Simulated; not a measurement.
# Rh6Hf2, a composed functional: a self-consistent calculation at fixed positions

Program: an electronic-structure code (development build), plane waves with its own PAW datasets. The cell is strained, with displaced atoms. It was generated, and needn't be a real material.

## Input

Lengths are in Å, energies in eV and positions fractional. Keys for the starting density, mixing and convergence are left out.

```yaml
crystal:
  lattice:
    - [3.988419, 0.0033, -3.982507]
    - [0.000756, 3.986609, -0.002544]
    - [3.984453, -0.001787, 3.978541]
  atoms:
    - { symbol: Rh, position: [0.248756, 0.498136, 0.768396] }
    - { symbol: Rh, position: [0.725651, 0.511595, 0.253944] }
    - { symbol: Rh, position: [0.99811, 0.998908, 0.510926] }
    - { symbol: Rh, position: [0.514193, 0.977237, 0.997168] }
    - { symbol: Rh, position: [0.230504, 0.510081, 0.258825] }
    - { symbol: Rh, position: [0.738241, 0.496688, 0.757002] }
    - { symbol: Hf, position: [0.989443, 0.994813, 0.020633] }
    - { symbol: Hf, position: [0.493, 0.983846, 0.536134] }
kpoints:
  mp_grid: { grid: [2, 3, 2], shift: [0, 0, 0] }
magnetization:
  spin_polarized: false
scf:
  occupations: { method: gaussian, width: 0.1558 }
hamiltonian:
  pseudopotentials: { kind: paw }
  xc:
    exchange: pbe
    correlation: pbe
    exx: { coeff: 0.152, omega: 0.204 }
basis:
  ecutwfc: 420
```

## Result

The hybrid ran on the mesh above. Its free energy and density were then corrected to a 3×5×3 mesh, by adding the change that a PBE run showed between the two meshes.

- Free energy: -69872.9415 eV per cell, -8734.1177 eV per atom (its zero depends on the PAW datasets)
- Valence electrons: 154
- k-points at the start of the run: 8
- Spin: not polarised

Electrons near each atom are the smooth valence density's integral over a sphere (radii in Å: Rh 1.40, Hf 1.40). The spheres may overlap, only waves up to 11 Å⁻¹ are summed, and the values aren't ionic charges.

| Atom | Electrons |
|---|---|
| Rh 1 | 16.38 |
| Rh 2 | 16.36 |
| Rh 3 | 16.33 |
| Rh 4 | 16.44 |
| Rh 5 | 16.33 |
| Rh 6 | 16.42 |
| Hf 7 | 24.03 |
| Hf 8 | 24.08 |

Long-wave Fourier components of the smooth valence density, as its integral over the cell times exp(-iG·r), in electrons:

| h k l | d, Å | Re | Im |
|---|---|---|---|
| 1 0 0 | 5.636 | -1.39 | 1.90 |
| 0 0 1 | 5.631 | 1.59 | 3.38 |
| 0 1 0 | 3.987 | 14.4 | 6.02 |
| 1 0 1 | 3.986 | 14.1 | -4.34 |
| 1 0 -1 | 3.981 | 13.5 | 9.69 |
| 1 1 0 | 3.256 | 1.21 | -1.16 |
| 0 1 -1 | 3.255 | -2.17 | -2.52 |
| 1 -1 0 | 3.253 | 1.42 | 4.48 |
| 0 1 1 | 3.253 | 0.95 | 3.00 |
| 1 1 1 | 2.819 | 12.9 | -1.10 |
| 1 1 -1 | 2.819 | 11.4 | 8.50 |
| 1 -1 1 | 2.818 | 12.6 | -2.88 |
| 2 0 0 | 2.818 | 13.4 | -5.10 |
| 0 0 2 | 2.815 | 10.9 | -7.76 |

This state isn't known to be the ground state.
